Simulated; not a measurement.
# Cs2PdC2, a composed functional: a self-consistent calculation at fixed positions

Program: an electronic-structure code (development build), plane waves with its own PAW datasets. The cell is strained, with displaced atoms. It was generated, and needn't be a real material.

## Input

Lengths are in Å, energies in eV and positions fractional. Keys for the starting density, mixing and convergence are left out.

```yaml
crystal:
  lattice:
    - [2.754698, 4.745222, 0.083938]
    - [-2.869503, 4.811504, 0.084333]
    - [-0.000372, 0.09152, 5.027926]
  atoms:
    - { symbol: Cs, position: [0.331408, 0.328403, 0.265323] }
    - { symbol: Cs, position: [0.663649, 0.660541, 0.751147] }
    - { symbol: Pd, position: [0.006869, 0.009578, 0.016331] }
    - { symbol: C, position: [0.022219, 0.981788, 0.363545] }
    - { symbol: C, position: [0.014344, 0.98074, 0.605412] }
kpoints:
  mp_grid: { grid: [4, 4, 4], shift: [0.0, 0.0, 0.0] }
magnetization:
  spin_polarized: false
scf:
  occupations: { method: fermi_dirac, width: 0.1364 }
  lower_state_search: "off"
hamiltonian:
  pseudopotentials: { kind: paw }
  xc:
    exchange: { pbe: { weight: 1.0, kappa: 1.103, mu: 0.1301 } }
    correlation: pbe
basis:
  ecutwfc: 420
```

## Result

- Free energy: -18564.7787 eV per cell, -3712.9557 eV per atom (its zero depends on the PAW datasets)
- Energy extrapolated to zero smearing: -18564.7773 eV per cell
- Valence electrons: 44
- k-points at the start of the run: 36
- Spin: not polarised

Electrons near each atom are the smooth valence density's integral over a sphere (radii in Å: Cs 1.40, Pd 1.40, C 1.06). The spheres may overlap, only waves up to 11 Å⁻¹ are summed, and the values aren't ionic charges.

| Atom | Electrons |
|---|---|
| Cs 1 | 6.71 |
| Cs 2 | 6.70 |
| Pd 3 | 17.87 |
| C 4 | 4.69 |
| C 5 | 4.36 |

Long-wave Fourier components of the smooth valence density, as its integral over the cell times exp(-iG·r), in electrons:

| h k l | d, Å | Re | Im |
|---|---|---|---|
| 0 0 1 | 5.026 | 9.87 | -2.03 |
| 0 1 0 | 4.897 | 16.2 | -0.32 |
| 1 0 0 | 4.796 | 16.2 | -1.51 |
| 1 1 0 | 4.775 | 16.2 | -1.82 |
| 0 1 1 | 3.539 | 2.20 | -2.86 |
| 1 1 1 | 3.525 | 15.8 | -3.11 |
| 1 0 1 | 3.502 | 2.13 | -1.57 |
| 0 1 -1 | 3.476 | 15.9 | 1.07 |
| 1 0 -1 | 3.438 | 15.9 | 2.02 |
| 1 1 -1 | 3.401 | 2.62 | -0.30 |
| 1 -1 0 | 2.812 | 20.3 | -0.91 |
| 1 2 0 | 2.799 | 20.1 | -0.84 |
| 2 1 0 | 2.742 | 19.5 | -1.72 |
| 0 0 2 | 2.513 | 6.21 | -1.68 |

This state isn't known to be the ground state.
